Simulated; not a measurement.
# BiNaF6, r2SCAN0: a self-consistent calculation at fixed positions

Program: an electronic-structure code (development build), plane waves with its own PAW datasets. The cell is strained, with displaced atoms. It was generated, and needn't be a real material.

## Input

Lengths are in Å, energies in eV and positions fractional. Keys for the starting density, mixing and convergence are left out.

```yaml
crystal:
  lattice:
    - [5.456309, -0.00332, -0.003166]
    - [-2.73103, 4.720618, 0.005907]
    - [-0.001008, -3.141354, 5.030633]
  atoms:
    - { symbol: Bi, position: [0.980025, 0.948898, 0.018516] }
    - { symbol: Na, position: [0.448742, 0.985547, 0.489428] }
    - { symbol: F, position: [0.359002, 0.178844, 0.209648] }
    - { symbol: F, position: [0.983546, 0.370771, 0.217372] }
    - { symbol: F, position: [0.799037, 0.78697, 0.215707] }
    - { symbol: F, position: [0.6045, 0.773093, 0.711163] }
    - { symbol: F, position: [0.990114, 0.584637, 0.833075] }
    - { symbol: F, position: [0.190647, 0.162999, 0.734672] }
kpoints:
  mp_grid: { grid: [3, 3, 2], shift: [0, 0, 0] }
magnetization:
  spin_polarized: false
scf:
  occupations: { method: gaussian, width: 0.0989 }
hamiltonian:
  pseudopotentials: { kind: paw }
  xc: r2scan0
basis:
  ecutwfc: 500
```

## Result

The hybrid ran on the mesh above. Its free energy and density were then corrected to a 4×5×4 mesh, by adding the change that an r2SCAN run showed between the two meshes.

- Free energy: -18750.3518 eV per cell, -2343.7940 eV per atom (its zero depends on the PAW datasets)
- Valence electrons: 66
- k-points at the start of the run: 10
- Spin: not polarised

Electrons near each atom are the smooth valence density's integral over a sphere (radii in Å: Bi 1.40, Na 1.40, F 0.96). The spheres may overlap, only waves up to 11 Å⁻¹ are summed, and the values aren't ionic charges.

| Atom | Electrons |
|---|---|
| Bi 1 | 13.96 |
| Na 2 | 8.16 |
| F 3 | 6.87 |
| F 4 | 6.72 |
| F 5 | 6.87 |
| F 6 | 6.67 |
| F 7 | 6.85 |
| F 8 | 6.67 |

Long-wave Fourier components of the smooth valence density, as the integral over the cell of the density times exp(-iG·r), in electrons:

| h k l | d, Å | Re | Im |
|---|---|---|---|
| 0 0 1 | 5.034 | 8.64 | -2.16 |
| 1 -1 0 | 4.513 | 11.4 | -4.90 |
| 1 0 0 | 4.506 | 11.1 | -1.01 |
| 0 1 -1 | 4.502 | 6.26 | 3.98 |
| 0 1 0 | 4.005 | 15.1 | 3.56 |
| 1 0 -1 | 4.003 | 17.6 | 5.47 |
| 1 -1 1 | 4.003 | 10.2 | -3.70 |
| 1 -1 -1 | 2.952 | 14.3 | -3.27 |
| 1 0 1 | 2.948 | 21.0 | 1.50 |
| 0 1 -2 | 2.945 | 14.6 | 10.4 |
| 2 -1 0 | 2.728 | -2.85 | 1.61 |
| 1 -2 1 | 2.727 | -3.32 | 1.46 |
| 1 1 -1 | 2.724 | 2.64 | 6.85 |
| 0 1 1 | 2.546 | -8.20 | -0.29 |

This state isn't known to be the ground state.
